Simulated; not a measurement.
# La2SbAu, a composed functional: a self-consistent calculation at fixed positions

Program: an electronic-structure code (development build), plane waves with its own PAW datasets. The cell is a known structure type with other elements put in, then strained and with its atoms displaced. It was generated, and needn't be a real material.

## Input

Lengths are in Å, energies in eV and positions fractional. Keys for the starting density, mixing and convergence are left out.

```yaml
crystal:
  lattice:
    - [0.073759, 3.834168, 3.628649]
    - [4.014777, -0.118847, 3.821256]
    - [3.721226, 3.733223, 0.174704]
  atoms:
    - { symbol: La, position: [0.306712, 0.259988, 0.232679] }
    - { symbol: La, position: [0.518248, 0.506607, 0.48068] }
    - { symbol: Sb, position: [0.038953, 0.042396, 0.950288] }
    - { symbol: Au, position: [0.781119, 0.736277, 0.74535] }
kpoints:
  mp_grid: { grid: [3, 2, 3], shift: [0, 0, 0] }
magnetization:
  spin_polarized: false
scf:
  occupations: { method: fermi_dirac }
hamiltonian:
  pseudopotentials: { kind: paw }
  xc:
    exchange: pbe
    correlation: pbe
    exx: { coeff: 0.303, omega: 0.148 }
basis:
  ecutwfc: 420
```

## Result

The hybrid ran on the mesh above. Its free energy and density were then corrected to a 4×4×4 mesh, by adding the change that a PBE run showed between the two meshes.

- Free energy: -32154.7472 eV per cell, -8038.6868 eV per atom (its zero depends on the PAW datasets)
- Valence electrons: 56
- k-points at the start of the run: 10
- Spin: not polarised

Electrons near each atom are the smooth valence density's integral over a sphere (radii in Å: La 1.40, Sb 1.40, Au 1.40). The spheres may overlap, only waves up to 11 Å⁻¹ are summed, and the values aren't ionic charges.

| Atom | Electrons |
|---|---|
| La 1 | 8.39 |
| La 2 | 8.28 |
| Sb 3 | 13.15 |
| Au 4 | 17.84 |

Long-wave Fourier components of the smooth valence density, as its integral over the cell times exp(-iG·r), in electrons:

| h k l | d, Å | Re | Im |
|---|---|---|---|
| 0 1 0 | 4.579 | 2.77 | 5.69 |
| 1 1 1 | 4.402 | 5.56 | -10.9 |
| 1 0 0 | 4.271 | 5.36 | 6.61 |
| 0 0 1 | 4.128 | 4.80 | 11.3 |
| 1 0 1 | 3.838 | -3.14 | 4.53 |
| 0 1 1 | 3.812 | -3.39 | -0.93 |
| 1 1 0 | 3.625 | -4.23 | -2.18 |
| 1 -1 0 | 2.785 | 25.6 | -4.13 |
| 1 2 1 | 2.766 | 24.7 | -5.12 |
| 0 1 -1 | 2.636 | 22.9 | -4.72 |
| 2 1 1 | 2.635 | 22.4 | -8.52 |
| 1 1 2 | 2.631 | 24.0 | 0.02 |
| 1 0 -1 | 2.507 | 20.8 | -7.92 |
| 0 2 1 | 2.395 | 6.42 | -8.21 |

This state isn't known to be the ground state.
